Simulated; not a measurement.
# Na2V2F4O4, PBE: a self-consistent calculation at fixed positions

Program: an electronic-structure code (development build), plane waves with its own PAW datasets. The cell is disordered. It was generated, and needn't be a real material.

## Input

Lengths are in Å, energies in eV and positions fractional. Keys for the starting density, mixing and convergence are left out.

```yaml
crystal:
  lattice:
    - [4.807124, -1.176047, -0.322652]
    - [-0.315487, 6.546868, -0.328737]
    - [-0.092293, 0.616346, 5.680709]
  atoms:
    - { symbol: Na, position: [0.074478, 0.841779, 0.943783] }
    - { symbol: Na, position: [0.714308, 0.661298, 0.396115] }
    - { symbol: V, position: [0.633345, 0.194221, 0.876602] }
    - { symbol: V, position: [0.162353, 0.419757, 0.646459] }
    - { symbol: F, position: [0.197451, 0.645943, 0.303183] }
    - { symbol: F, position: [0.58331, 0.655705, 0.816305] }
    - { symbol: F, position: [0.604513, 0.001695, 0.494798] }
    - { symbol: F, position: [0.106645, 0.055047, 0.559315] }
    - { symbol: O, position: [0.250001, 0.830314, 0.537157] }
    - { symbol: O, position: [0.268066, 0.20158, 0.159194] }
    - { symbol: O, position: [0.736122, 0.270499, 0.365248] }
    - { symbol: O, position: [0.289011, 0.509027, 0.07043] }
kpoints:
  mp_grid: { grid: [4, 3, 3], shift: [0.0, 0.5, 0.0] }
magnetization:
  spin_polarized: false
scf:
  occupations: { method: fermi_dirac }
  lower_state_search: "off"
hamiltonian:
  pseudopotentials: { kind: paw }
  xc: pbe
basis:
  ecutwfc: 420
```

## Result

- Free energy: -14279.8965 eV per cell, -1189.9914 eV per atom (its zero depends on the PAW datasets)
- Energy extrapolated to zero smearing: -14279.6549 eV per cell
- Valence electrons: 96
- k-points at the start of the run: 19
- Spin: not polarised

Electrons near each atom are the smooth valence density's integral over a sphere (radii in Å: Na 1.40, V 1.40, F 0.96, O 0.95). The spheres may overlap, only waves up to 11 Å⁻¹ are summed, and the values aren't ionic charges.

| Atom | Electrons |
|---|---|
| Na 1 | 8.23 |
| Na 2 | 8.21 |
| V 3 | 11.33 |
| V 4 | 11.43 |
| F 5 | 6.59 |
| F 6 | 6.62 |
| F 7 | 6.52 |
| F 8 | 6.58 |
| O 9 | 5.32 |
| O 10 | 5.24 |
| O 11 | 5.29 |
| O 12 | 5.28 |

Long-wave Fourier components of the smooth valence density, as its integral over the cell times exp(-iG·r), in electrons:

| h k l | d, Å | Re | Im |
|---|---|---|---|
| 0 1 0 | 6.298 | -2.78 | 0.18 |
| 0 0 1 | 5.680 | -10.9 | 6.58 |
| 1 0 0 | 4.740 | -2.16 | -10.4 |
| 1 -1 0 | 4.418 | -4.94 | 2.18 |
| 0 1 1 | 4.283 | 0.67 | -0.41 |
| 0 1 -1 | 4.156 | -6.61 | -7.13 |
| 1 0 -1 | 3.819 | -2.60 | -0.81 |
| 1 -1 -1 | 3.686 | 7.13 | -8.67 |
| 1 0 1 | 3.483 | -4.56 | -2.23 |
| 1 1 0 | 3.367 | 5.23 | 9.17 |
| 1 -1 1 | 3.317 | -0.14 | -6.91 |
| 0 2 0 | 3.149 | -7.62 | -10.6 |
| 1 -2 0 | 3.037 | -8.52 | -26.1 |
| 1 1 -1 | 2.962 | 9.01 | 11.0 |

This state isn't known to be the ground state.
